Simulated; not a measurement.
# Y4Se6, PBE: a self-consistent calculation at fixed positions

Program: an electronic-structure code (development build), plane waves with its own PAW datasets. The cell is a known structure type with other elements put in, then strained and with its atoms displaced. It was generated, and needn't be a real material.

## Input

Lengths are in Å, energies in eV and positions fractional. Keys for the starting density, mixing and convergence are left out.

```yaml
crystal:
  lattice:
    - [0.012851, 3.897353, 0.004979]
    - [6.908944, -1.925644, -0.004457]
    - [0.842112, -0.009584, -9.472915]
  atoms:
    - { symbol: "Y", position: [0.205878, 0.412234, 0.856842] }
    - { symbol: "Y", position: [0.804309, 0.590667, 0.140193] }
    - { symbol: "Y", position: [0.619744, 0.229083, 0.548173] }
    - { symbol: "Y", position: [0.387578, 0.786414, 0.449458] }
    - { symbol: Se, position: [0.039256, 0.063363, 0.72176] }
    - { symbol: Se, position: [0.961632, 0.930429, 0.28598] }
    - { symbol: Se, position: [0.773489, 0.557291, 0.664369] }
    - { symbol: Se, position: [0.224544, 0.429693, 0.334461] }
    - { symbol: Se, position: [0.360693, 0.752519, 0.966823] }
    - { symbol: Se, position: [0.614039, 0.245346, 0.038685] }
kpoints:
  mp_grid: { grid: [5, 3, 2], shift: [0.0, 0.5, 0.5] }
magnetization:
  spin_polarized: false
scf:
  occupations: { method: gaussian, width: 0.0151 }
  lower_state_search: "off"
hamiltonian:
  pseudopotentials: { kind: paw }
  xc: pbe
basis:
  ecutwfc: 420
```

## Result

- Free energy: -48224.7814 eV per cell, -4822.4781 eV per atom (its zero depends on the PAW datasets)
- Energy extrapolated to zero smearing: -48224.7814 eV per cell
- Valence electrons: 140
- k-points at the start of the run: 15
- Spin: not polarised

Electrons near each atom are the smooth valence density's integral over a sphere (radii in Å: Y 1.40, Se 1.40). The spheres may overlap, only waves up to 11 Å⁻¹ are summed, and the values aren't ionic charges.

| Atom | Electrons |
|---|---|
| Y 1 | 8.98 |
| Y 2 | 9.00 |
| Y 3 | 8.95 |
| Y 4 | 8.96 |
| Se 5 | 15.08 |
| Se 6 | 15.15 |
| Se 7 | 15.21 |
| Se 8 | 15.16 |
| Se 9 | 15.15 |
| Se 10 | 15.12 |

Long-wave Fourier components of the smooth valence density, as its integral over the cell times exp(-iG·r), in electrons:

| h k l | d, Å | Re | Im |
|---|---|---|---|
| 0 0 1 | 9.473 | 1.91 | -0.45 |
| 0 1 0 | 6.888 | -11.8 | -0.62 |
| 0 1 1 | 5.822 | 4.39 | 0.14 |
| 0 1 -1 | 5.349 | -10.3 | 1.00 |
| 0 0 2 | 4.736 | -4.13 | 0.38 |
| 0 1 2 | 4.075 | -12.9 | 2.31 |
| 1 0 0 | 3.757 | 4.89 | -1.31 |
| 0 1 -2 | 3.750 | 1.93 | -1.07 |
| 1 -1 0 | 3.743 | 5.45 | -2.42 |
| 1 0 1 | 3.518 | -16.2 | -1.41 |
| 1 -1 -1 | 3.514 | -19.0 | -0.55 |
| 1 0 -1 | 3.466 | -7.58 | -2.18 |
| 1 -1 1 | 3.450 | -8.44 | -0.77 |
| 0 2 0 | 3.444 | 2.66 | 2.68 |

This state isn't known to be the ground state.
